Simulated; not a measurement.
# CaTl2Ru2, PBE: a self-consistent calculation at fixed positions

Program: an electronic-structure code (development build), plane waves with its own PAW datasets. The cell is a known structure type with other elements put in, then strained and with its atoms displaced. It was generated, and needn't be a real material.

## Input

Lengths are in Å, energies in eV and positions fractional. Keys for the starting density, mixing and convergence are left out.

```yaml
crystal:
  lattice:
    - [4.442834, 0.081139, -0.137508]
    - [-2.151149, 3.884953, 0.119119]
    - [-0.236321, 0.099948, 7.558514]
  atoms:
    - { symbol: Ca, position: [0.979897, 0.953961, 0.998074] }
    - { symbol: Tl, position: [0.313297, 0.692065, 0.613917] }
    - { symbol: Tl, position: [0.577569, 0.327669, 0.39122] }
    - { symbol: Ru, position: [0.299995, 0.648917, 0.241057] }
    - { symbol: Ru, position: [0.665691, 0.347071, 0.722392] }
kpoints:
  mp_grid: { grid: [5, 5, 3], shift: [0.5, 0.0, 0.0] }
magnetization:
  spin_polarized: false
scf:
  occupations: { method: fermi_dirac }
  lower_state_search: "off"
hamiltonian:
  pseudopotentials: { kind: paw }
  xc: pbe
basis:
  ecutwfc: 420
```

## Result

- Free energy: -36457.6771 eV per cell, -7291.5354 eV per atom (its zero depends on the PAW datasets)
- Energy extrapolated to zero smearing: -36457.5634 eV per cell
- Valence electrons: 68
- k-points at the start of the run: 38
- Spin: not polarised

Electrons near each atom are the smooth valence density's integral over a sphere (radii in Å: Ca 1.40, Tl 1.40, Ru 1.40). The spheres may overlap, only waves up to 11 Å⁻¹ are summed, and the values aren't ionic charges.

| Atom | Electrons |
|---|---|
| Ca 1 | 8.37 |
| Tl 2 | 11.45 |
| Tl 3 | 11.54 |
| Ru 4 | 15.01 |
| Ru 5 | 15.09 |

Long-wave Fourier components of the smooth valence density, as its integral over the cell times exp(-iG·r), in electrons:

| h k l | d, Å | Re | Im |
|---|---|---|---|
| 0 0 1 | 7.545 | -10.6 | 0.19 |
| 1 0 0 | 3.924 | -14.1 | -4.14 |
| 0 1 0 | 3.922 | -14.5 | 2.21 |
| 1 -1 0 | 3.800 | -11.2 | -4.80 |
| 0 0 2 | 3.773 | -12.9 | -5.23 |
| 1 0 -1 | 3.542 | 27.5 | 0.76 |
| 0 1 1 | 3.521 | 20.1 | 4.59 |
| 1 -1 -1 | 3.489 | 0.88 | 5.12 |
| 0 1 -1 | 3.441 | 3.43 | 2.79 |
| 1 0 1 | 3.423 | 2.16 | 1.61 |
| 1 -1 1 | 3.305 | 20.1 | 1.30 |
| 1 0 -2 | 2.778 | 17.6 | 2.71 |
| 1 -1 -2 | 2.772 | 4.82 | -7.64 |
| 0 1 2 | 2.758 | 23.5 | 2.68 |

This state isn't known to be the ground state.
